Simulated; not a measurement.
# Cr6Sn2Be2, a composed functional: a self-consistent calculation at fixed positions

Program: an electronic-structure code (development build), plane waves with its own PAW datasets. The cell is a known structure type with other elements put in, then strained and with its atoms displaced. It was generated, and needn't be a real material.

## Input

Lengths are in Å, energies in eV and positions fractional. Keys for the starting density, mixing and convergence are left out.

```yaml
crystal:
  lattice:
    - [5.390961, -0.122109, 0.080579]
    - [-0.122109, 5.387399, -0.032203]
    - [0.060146, -0.024037, 4.053647]
  atoms:
    - { symbol: Cr, position: [0.212136, 0.70399, 0.063473] }
    - { symbol: Cr, position: [0.6881, 0.802678, 0.924028] }
    - { symbol: Cr, position: [0.792714, 0.294212, 0.065388] }
    - { symbol: Cr, position: [0.300102, 0.213747, 0.930953] }
    - { symbol: Sn, position: [0.01333, 0.500028, 0.565701] }
    - { symbol: Sn, position: [0.498618, 0.007989, 0.460386] }
    - { symbol: Cr, position: [0.000246, 0.989157, 0.482715] }
    - { symbol: Cr, position: [0.492555, 0.497089, 0.495388] }
    - { symbol: Be, position: [0.988886, 0.994535, 0.995663] }
    - { symbol: Be, position: [0.50509, 0.502075, 0.98443] }
kpoints:
  mp_grid: { grid: [4, 4, 5], shift: [0.5, 0.0, 0.5] }
magnetization:
  spin_polarized: false
scf:
  occupations: { method: fermi_dirac }
  lower_state_search: "off"
hamiltonian:
  pseudopotentials: { kind: paw }
  xc: { exchange: { rpw86: 0.35, rpbe: 0.65 }, correlation: pbesol }
basis:
  ecutwfc: 420
```

## Result

- Free energy: -32649.6099 eV per cell, -3264.9610 eV per atom (its zero depends on the PAW datasets)
- Energy extrapolated to zero smearing: -32649.4251 eV per cell
- Valence electrons: 116
- k-points at the start of the run: 40
- Spin: not polarised

Electrons near each atom are the smooth valence density's integral over a sphere (radii in Å: Cr 1.40, Sn 1.40, Be 1.31). The spheres may overlap, only waves up to 11 Å⁻¹ are summed, and the values aren't ionic charges.

| Atom | Electrons |
|---|---|
| Cr 1 | 14.02 |
| Cr 2 | 14.11 |
| Cr 3 | 13.96 |
| Cr 4 | 14.07 |
| Sn 5 | 12.80 |
| Sn 6 | 12.83 |
| Cr 7 | 13.90 |
| Cr 8 | 13.97 |
| Be 9 | 3.99 |
| Be 10 | 4.44 |

Long-wave Fourier components of the smooth valence density, as its integral over the cell times exp(-iG·r), in electrons:

| h k l | d, Å | Re | Im |
|---|---|---|---|
| 1 0 0 | 5.385 | -2.34 | -1.91 |
| 0 1 0 | 5.383 | -0.15 | -0.28 |
| 0 0 1 | 4.052 | 1.59 | 1.21 |
| 1 -1 0 | 3.896 | 0.12 | 1.84 |
| 1 1 0 | 3.724 | 1.37 | 2.84 |
| 1 0 1 | 3.284 | -0.97 | 0.53 |
| 0 1 -1 | 3.255 | -0.20 | 1.40 |
| 0 1 1 | 3.221 | -0.98 | -2.27 |
| 1 0 -1 | 3.193 | -1.12 | 1.07 |
| 1 -1 1 | 2.850 | -6.71 | 13.0 |
| 1 -1 -1 | 2.768 | -4.56 | -9.44 |
| 1 1 1 | 2.760 | -4.34 | -18.1 |
| 1 1 -1 | 2.725 | -3.75 | 14.2 |
| 2 0 0 | 2.692 | 4.80 | -0.78 |

This state isn't known to be the ground state.
